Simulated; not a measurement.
# As2O6Ba6B2, PBE: a self-consistent calculation at fixed positions

Program: an electronic-structure code (development build), plane waves with its own PAW datasets. The cell is a slab in vacuum. It was generated, and needn't be a real material.

## Input

Lengths are in Å, energies in eV and positions fractional. Keys for the starting density, mixing and convergence are left out.

```yaml
crystal:
  lattice:
    - [5.438159, 0.0, 0.0]
    - [-2.883911, -4.803588, 0.0]
    - [0.0, 0.0, 22.301668]
  atoms:
    - { symbol: As, position: [0.970603, 0.933568, 0.489647] }
    - { symbol: As, position: [0.01383, 0.991476, 0.194137] }
    - { symbol: O, position: [0.051658, 0.541653, 0.050964] }
    - { symbol: O, position: [0.519412, 0.430676, 0.338737] }
    - { symbol: O, position: [0.494663, 0.957236, 0.045616] }
    - { symbol: O, position: [0.94213, 0.423734, 0.336709] }
    - { symbol: O, position: [0.457882, 0.504031, 0.043442] }
    - { symbol: O, position: [0.496058, 0.981782, 0.341436] }
    - { symbol: Ba, position: [0.647338, 0.246535, 0.540537] }
    - { symbol: Ba, position: [0.344883, 0.620489, 0.25132] }
    - { symbol: Ba, position: [0.671234, 0.319566, 0.134317] }
    - { symbol: Ba, position: [0.332009, 0.636422, 0.424549] }
    - { symbol: B, position: [0.669431, 0.288393, 0.335144] }
    - { symbol: B, position: [0.338504, 0.658384, 0.042747] }
    - { symbol: Ba, position: [0.98555, 0.983524, 0.052564] }
    - { symbol: Ba, position: [0.000895, 0.957442, 0.339866] }
kpoints:
  mp_grid: { grid: [4, 4, 1], shift: [0.0, 0.0, 0.0] }
magnetization:
  spin_polarized: false
scf:
  occupations: { method: fermi_dirac }
  lower_state_search: "off"
hamiltonian:
  pseudopotentials: { kind: paw }
  xc: pbe
basis:
  ecutwfc: 420
```

## Result

- Free energy: -49144.2431 eV per cell, -3071.5152 eV per atom (its zero depends on the PAW datasets)
- Energy extrapolated to zero smearing: -49144.1808 eV per cell
- Valence electrons: 132
- k-points at the start of the run: 10
- Spin: not polarised

Electrons near each atom are the smooth valence density's integral over a sphere (radii in Å: As 1.40, O 0.95, Ba 1.40, B 1.15). The spheres may overlap, only waves up to 11 Å⁻¹ are summed, and the values aren't ionic charges.

| Atom | Electrons |
|---|---|
| As 1 | 14.01 |
| As 2 | 14.09 |
| O 3 | 5.85 |
| O 4 | 5.85 |
| O 5 | 5.78 |
| O 6 | 5.97 |
| O 7 | 5.88 |
| O 8 | 5.81 |
| Ba 9 | 7.34 |
| Ba 10 | 7.41 |
| Ba 11 | 7.39 |
| Ba 12 | 7.42 |
| B 13 | 5.37 |
| B 14 | 5.49 |
| Ba 15 | 7.42 |
| Ba 16 | 7.45 |

Long-wave Fourier components of the smooth valence density, as its integral over the cell times exp(-iG·r), in electrons:

| h k l | d, Å | Re | Im |
|---|---|---|---|
| 0 0 1 | 22.302 | -8.28 | -69.2 |
| 0 0 2 | 11.151 | 18.0 | -3.60 |
| 0 0 3 | 7.434 | 5.75 | -19.8 |
| 0 0 4 | 5.575 | 10.3 | -26.4 |
| 0 1 0 | 4.804 | 14.4 | 4.01 |
| 1 -1 0 | 4.802 | 11.7 | -1.28 |
| 0 1 1 | 4.696 | -4.60 | -5.16 |
| 0 1 -1 | 4.696 | -9.26 | 5.68 |
| 1 -1 1 | 4.694 | -2.22 | -3.32 |
| 1 -1 -1 | 4.694 | -4.82 | 12.2 |
| 1 0 0 | 4.662 | 11.2 | 0.75 |
| 1 0 1 | 4.564 | -7.54 | -11.9 |
| 1 0 -1 | 4.564 | -1.19 | 1.18 |
| 0 0 5 | 4.460 | -6.60 | -2.28 |

This state isn't known to be the ground state.
